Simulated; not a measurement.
# Os2Ga4, PBE: a self-consistent calculation at fixed positions

Program: an electronic-structure code (development build), plane waves with its own PAW datasets. The cell is strained, with displaced atoms. It was generated, and needn't be a real material.

## Input

Lengths are in Å, energies in eV and positions fractional. Keys for the starting density, mixing and convergence are left out.

```yaml
crystal:
  lattice:
    - [0.006265, 4.801084, -0.010115]
    - [0.002694, -2.409875, 4.412214]
    - [4.150264, 2.405989, 0.000433]
  atoms:
    - { symbol: Os, position: [0.000787, 0.034115, 2.0e-06] }
    - { symbol: Os, position: [0.28639, 0.534533, 0.468959] }
    - { symbol: Ga, position: [0.683569, 0.99945, 0.632443] }
    - { symbol: Ga, position: [0.334517, 0.009342, 0.32275] }
    - { symbol: Ga, position: [0.525083, 0.453411, 0.843168] }
    - { symbol: Ga, position: [0.901925, 0.460549, 0.140457] }
kpoints:
  mp_grid: { grid: [5, 4, 4], shift: [0.5, 0.0, 0.0] }
magnetization:
  spin_polarized: false
scf:
  occupations: { method: fermi_dirac }
  lower_state_search: "off"
hamiltonian:
  pseudopotentials: { kind: paw }
  xc: pbe
basis:
  ecutwfc: 420
```

## Result

- Free energy: -37900.5938 eV per cell, -6316.7656 eV per atom (its zero depends on the PAW datasets)
- Energy extrapolated to zero smearing: -37900.5911 eV per cell
- Valence electrons: 84
- k-points at the start of the run: 42
- Spin: not polarised

Electrons near each atom are the smooth valence density's integral over a sphere (radii in Å: Os 1.40, Ga 1.40). The spheres may overlap, only waves up to 11 Å⁻¹ are summed, and the values aren't ionic charges.

| Atom | Electrons |
|---|---|
| Os 1 | 15.01 |
| Os 2 | 14.94 |
| Ga 3 | 12.42 |
| Ga 4 | 12.43 |
| Ga 5 | 12.59 |
| Ga 6 | 12.57 |

Long-wave Fourier components of the smooth valence density, as its integral over the cell times exp(-iG·r), in electrons:

| h k l | d, Å | Re | Im |
|---|---|---|---|
| 0 1 0 | 4.407 | 0.79 | -6.30 |
| 0 0 1 | 4.147 | 1.00 | -3.32 |
| 1 -1 1 | 3.765 | 2.59 | 0.45 |
| 1 -1 0 | 3.762 | 1.96 | 5.61 |
| 1 0 1 | 3.759 | 4.73 | 0.05 |
| 1 0 0 | 3.748 | -2.43 | -2.86 |
| 0 1 1 | 3.024 | -2.45 | -6.79 |
| 0 1 -1 | 3.016 | -3.13 | -6.52 |
| 1 -2 0 | 2.404 | 3.37 | 2.48 |
| 1 -2 1 | 2.402 | -6.75 | 0.73 |
| 2 -1 1 | 2.401 | 0.45 | -1.14 |
| 1 1 1 | 2.397 | -6.60 | -1.40 |
| 1 1 0 | 2.392 | 4.76 | 0.34 |
| 1 0 2 | 2.314 | 27.6 | -17.6 |

This state isn't known to be the ground state.
